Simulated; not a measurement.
# S5P2Tl2, r2SCAN: a self-consistent calculation at fixed positions

Program: an electronic-structure code (development build), plane waves with its own PAW datasets. The cell is a crystal's, with a point defect. It was generated, and needn't be a real material.

## Input

Lengths are in Å, energies in eV and positions fractional. Keys for the starting density, mixing and convergence are left out.

```yaml
crystal:
  lattice:
    - [-0.004165, 6.9075, 0.000342]
    - [3.968284, -3.455923, 4.515836]
    - [3.978853, 3.45113, -4.528795]
  atoms:
    - { symbol: S, position: [0.510757, 0.309717, 0.30926] }
    - { symbol: S, position: [0.50106, 0.687595, 0.692141] }
    - { symbol: P, position: [0.346557, 0.340245, 0.65338] }
    - { symbol: P, position: [0.651405, 0.636445, 0.328494] }
    - { symbol: Tl, position: [0.998152, 0.734916, 0.741877] }
    - { symbol: Tl, position: [0.984867, 0.2647, 0.264185] }
    - { symbol: S, position: [0.466117, 0.237393, 0.783505] }
    - { symbol: S, position: [0.992935, 0.230334, 0.773194] }
    - { symbol: S, position: [0.530714, 0.791545, 0.237255] }
kpoints:
  mp_grid: { grid: [4, 3, 3], shift: [0.0, 0.0, 0.5] }
magnetization:
  spin_polarized: false
scf:
  occupations: { method: fermi_dirac }
  lower_state_search: "off"
hamiltonian:
  pseudopotentials: { kind: paw }
  xc: r2scan
basis:
  ecutwfc: 500
```

## Result

- Free energy: -28966.9816 eV per cell, -3218.5535 eV per atom (its zero depends on the PAW datasets)
- Energy extrapolated to zero smearing: -28966.9814 eV per cell
- Valence electrons: 66
- k-points at the start of the run: 19
- Spin: not polarised

Electrons near each atom are the smooth valence density's integral over a sphere (radii in Å: S 1.32, P 1.39, Tl 1.40). The spheres may overlap, only waves up to 11 Å⁻¹ are summed, and the values aren't ionic charges.

| Atom | Electrons |
|---|---|
| S 1 | 5.75 |
| S 2 | 5.53 |
| P 3 | 5.92 |
| P 4 | 5.28 |
| Tl 5 | 11.11 |
| Tl 6 | 11.11 |
| S 7 | 5.51 |
| S 8 | 5.50 |
| S 9 | 5.40 |

Long-wave Fourier components of the smooth valence density, as its integral over the cell times exp(-iG·r), in electrons:

| h k l | d, Å | Re | Im |
|---|---|---|---|
| 0 0 1 | 5.980 | -6.76 | 4.56 |
| 0 1 0 | 5.960 | -7.83 | -5.23 |
| 1 0 0 | 5.490 | 2.85 | 1.60 |
| 1 -1 1 | 5.489 | 12.4 | 2.57 |
| 1 -1 0 | 5.216 | 7.95 | 3.93 |
| 1 0 1 | 5.210 | 10.8 | 4.78 |
| 0 1 -1 | 4.522 | 12.7 | -0.46 |
| 0 1 1 | 3.974 | -6.15 | -0.26 |
| 2 -1 1 | 3.454 | 16.3 | 0.99 |
| 1 0 -1 | 3.421 | -3.01 | -3.46 |
| 1 -1 2 | 3.419 | 0.87 | -2.99 |
| 1 -2 1 | 3.413 | -1.00 | -2.70 |
| 1 1 0 | 3.412 | -1.51 | -3.26 |
| 1 -1 -1 | 3.223 | -14.7 | -1.68 |

This state isn't known to be the ground state.
